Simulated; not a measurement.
# Zn, PBE: a self-consistent calculation at fixed positions

Program: an electronic-structure code (development build), plane waves with its own PAW datasets. The system is an isolated atom, molecule or cluster in a periodic box.

## Input

Lengths are in Å, energies in eV and positions fractional. Keys for the starting density, mixing and convergence are left out.

```yaml
crystal:
  lattice:
    - [7.459509, 0.0, 0.0]
    - [0.0, 8.235168, 0.0]
    - [0.0, 0.0, 9.201228]
  atoms:
    - { symbol: Zn, position: [0.326989, 0.846595, 0.837736] }
kpoints:
  mp_grid: { grid: [1, 1, 1], shift: [0.0, 0.0, 0.0] }
magnetization:
  spin_polarized: false
scf:
  occupations: { method: fermi_dirac }
  lower_state_search: "off"
hamiltonian:
  pseudopotentials: { kind: paw }
  xc: pbe
basis:
  ecutwfc: 420
```

## Result

- Free energy: -3317.9457 eV per cell, -3317.9457 eV per atom (its zero depends on the PAW datasets)
- Energy extrapolated to zero smearing: -3317.9457 eV per cell
- Valence electrons: 12
- k-points at the start of the run: 1
- Spin: not polarised

Electrons near each atom are the smooth valence density's integral over a sphere (radii in Å: Zn 1.40). The spheres may overlap, only waves up to 11 Å⁻¹ are summed, and the values aren't ionic charges.

| Atom | Electrons |
|---|---|
| Zn 1 | 10.82 |

Long-wave Fourier components of the smooth valence density, as its integral over the cell times exp(-iG·r), in electrons:

| h k l | d, Å | Re | Im |
|---|---|---|---|
| 0 0 1 | 9.201 | 5.98 | 9.74 |
| 0 1 0 | 8.235 | 6.44 | 9.28 |
| 1 0 0 | 7.460 | -5.19 | -9.88 |
| 0 1 1 | 6.136 | -4.34 | 9.90 |
| 0 1 -1 | 6.136 | 10.8 | -0.60 |
| 1 0 1 | 5.795 | 5.45 | -9.19 |
| 1 0 -1 | 5.795 | -10.7 | -0.72 |
| 1 1 0 | 5.529 | 4.88 | -9.38 |
| 1 -1 0 | 5.529 | -10.5 | -1.30 |
| 1 1 1 | 4.739 | 10.1 | -0.72 |
| 1 1 -1 | 4.739 | -5.22 | -8.72 |
| 1 -1 1 | 4.739 | -4.22 | -9.25 |
| 1 -1 -1 | 4.739 | -6.35 | 7.94 |
| 0 0 2 | 4.601 | -4.55 | 9.00 |

This state isn't known to be the ground state.
